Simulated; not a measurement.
# Y2Co4, r2SCAN: a self-consistent calculation at fixed positions

Program: an electronic-structure code (development build), plane waves with its own PAW datasets. The cell matches entry 1540801 of the Crystallography Open Database, at 1.037 times its volume per atom.

## Input

Lengths are in Å, energies in eV and positions fractional. Keys for the starting density, mixing and convergence are left out.

```yaml
crystal:
  lattice:
    - [0.0, 3.65102, 3.65102]
    - [3.65102, 0.0, 3.65102]
    - [3.65102, 3.65102, 0.0]
  atoms:
    - { symbol: "Y", position: [0.0, 0.0, 0.0] }
    - { symbol: "Y", position: [0.25, 0.25, 0.25] }
    - { symbol: Co, position: [0.625, 0.625, 0.625] }
    - { symbol: Co, position: [0.125, 0.625, 0.625] }
    - { symbol: Co, position: [0.625, 0.625, 0.125] }
    - { symbol: Co, position: [0.625, 0.125, 0.625] }
kpoints:
  mp_grid: { grid: [4, 4, 4], shift: [0.0, 0.0, 0.0] }
magnetization:
  spin_polarized: false
scf:
  occupations: { method: fermi_dirac }
  lower_state_search: "off"
hamiltonian:
  pseudopotentials: { kind: paw }
  xc: r2scan
basis:
  ecutwfc: 500
```

## Result

- Free energy: -28244.9800 eV per cell, -4707.4967 eV per atom (its zero depends on the PAW datasets)
- Energy extrapolated to zero smearing: -28244.8284 eV per cell
- Valence electrons: 90
- k-points at the start of the run: 8
- Spin: not polarised

Electrons near each atom are the smooth valence density's integral over a sphere (radii in Å: Y 1.40, Co 1.39). The spheres may overlap, only waves up to 11 Å⁻¹ are summed, and the values aren't ionic charges.

| Atom | Electrons |
|---|---|
| Y 1 | 9.01 |
| Y 2 | 9.01 |
| Co 3 | 16.69 |
| Co 4 | 16.69 |
| Co 5 | 16.69 |
| Co 6 | 16.69 |

Long-wave Fourier components of the smooth valence density, as its integral over the cell times exp(-iG·r), in electrons:

| h k l | d, Å | Re | Im |
|---|---|---|---|
| 0 1 0 | 4.216 | -13.3 | 13.3 |
| 1 0 0 | 4.216 | -13.3 | 13.3 |
| 0 0 1 | 4.216 | -13.3 | 13.3 |
| 1 1 1 | 4.216 | -13.3 | -13.3 |
| 0 1 -1 | 2.582 | 8.56 | 0.00 |
| 1 0 -1 | 2.582 | 8.56 | 0.00 |
| 1 2 1 | 2.582 | 8.56 | 0.00 |
| 1 -1 0 | 2.582 | 8.56 | 0.00 |
| 2 1 1 | 2.582 | 8.56 | 0.00 |
| 1 1 2 | 2.582 | 8.56 | 0.00 |
| 0 2 1 | 2.202 | 18.0 | 18.0 |
| 1 1 -1 | 2.202 | 18.0 | -18.0 |
| 1 2 0 | 2.202 | 18.0 | 18.0 |
| 1 -1 1 | 2.202 | 18.0 | -18.0 |

This state isn't known to be the ground state.
